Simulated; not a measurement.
# NdB6N4W3, PBE: a self-consistent calculation at fixed positions

Program: an electronic-structure code (development build), plane waves with its own PAW datasets. The cell is a stack of two films. It was generated, and needn't be a real material.

## Input

Lengths are in Å, energies in eV and positions fractional. Keys for the starting density, mixing and convergence are left out.

```yaml
crystal:
  lattice:
    - [4.213436, -0.024359, 0.012863]
    - [0.024359, -4.170465, -0.033358]
    - [0.027776, 0.072034, 9.077981]
  atoms:
    - { symbol: Nd, position: [0.827514, 0.560015, 0.161878] }
    - { symbol: B, position: [0.983812, 0.075086, 0.389772] }
    - { symbol: B, position: [0.531933, 0.102677, 0.413796] }
    - { symbol: B, position: [0.23159, 0.032818, 0.259517] }
    - { symbol: B, position: [0.274011, 0.0577, 0.079718] }
    - { symbol: B, position: [0.255816, 0.80308, 0.383115] }
    - { symbol: B, position: [0.281243, 0.312896, 0.405697] }
    - { symbol: "N", position: [0.615969, 0.020138, 0.861643] }
    - { symbol: "N", position: [0.024305, 0.593289, 0.89199] }
    - { symbol: "N", position: [0.579997, 0.565144, 0.643729] }
    - { symbol: "N", position: [0.136101, 0.058962, 0.625674] }
    - { symbol: W, position: [0.606231, 0.542648, 0.853927] }
    - { symbol: W, position: [0.585288, 0.024404, 0.632582] }
    - { symbol: W, position: [0.049992, 0.061123, 0.878034] }
kpoints:
  mp_grid: { grid: [4, 4, 2], shift: [0.5, 0.5, 0.0] }
magnetization:
  spin_polarized: false
scf:
  occupations: { method: fermi_dirac }
  lower_state_search: "off"
hamiltonian:
  pseudopotentials: { kind: paw }
  xc: pbe
basis:
  ecutwfc: 420
```

## Result

- Free energy: -40947.2404 eV per cell, -2924.8029 eV per atom (its zero depends on the PAW datasets)
- Energy extrapolated to zero smearing: -40946.9219 eV per cell
- Valence electrons: 94
- k-points at the start of the run: 16
- Spin: not polarised

Electrons near each atom are the smooth valence density's integral over a sphere (radii in Å: Nd 1.40, B 1.15, N 1.02, W 1.40). The spheres may overlap, only waves up to 11 Å⁻¹ are summed, and the values aren't ionic charges.

| Atom | Electrons |
|---|---|
| Nd 1 | 11.53 |
| B 2 | 3.57 |
| B 3 | 3.86 |
| B 4 | 3.88 |
| B 5 | 2.98 |
| B 6 | 3.49 |
| B 7 | 3.64 |
| N 8 | 5.32 |
| N 9 | 5.25 |
| N 10 | 5.04 |
| N 11 | 4.85 |
| W 12 | 13.42 |
| W 13 | 13.17 |
| W 14 | 13.27 |

Long-wave Fourier components of the smooth valence density, as its integral over the cell times exp(-iG·r), in electrons:

| h k l | d, Å | Re | Im |
|---|---|---|---|
| 0 0 1 | 9.077 | 8.93 | 21.1 |
| 0 0 2 | 4.538 | -6.77 | 7.84 |
| 1 0 0 | 4.213 | -2.79 | 9.50 |
| 0 1 0 | 4.170 | 8.69 | -0.59 |
| 1 0 1 | 3.831 | 5.71 | -4.28 |
| 1 0 -1 | 3.812 | 16.5 | 14.8 |
| 0 1 -1 | 3.812 | -11.9 | -4.07 |
| 0 1 1 | 3.766 | -9.35 | 12.2 |
| 1 0 2 | 3.097 | 7.56 | 1.55 |
| 0 1 -2 | 3.095 | 2.07 | -2.45 |
| 1 0 -2 | 3.078 | -3.40 | -11.5 |
| 0 1 2 | 3.046 | 5.27 | -2.32 |
| 0 0 3 | 3.026 | -8.93 | 15.3 |
| 1 1 0 | 2.981 | -2.52 | -13.0 |

This state isn't known to be the ground state.
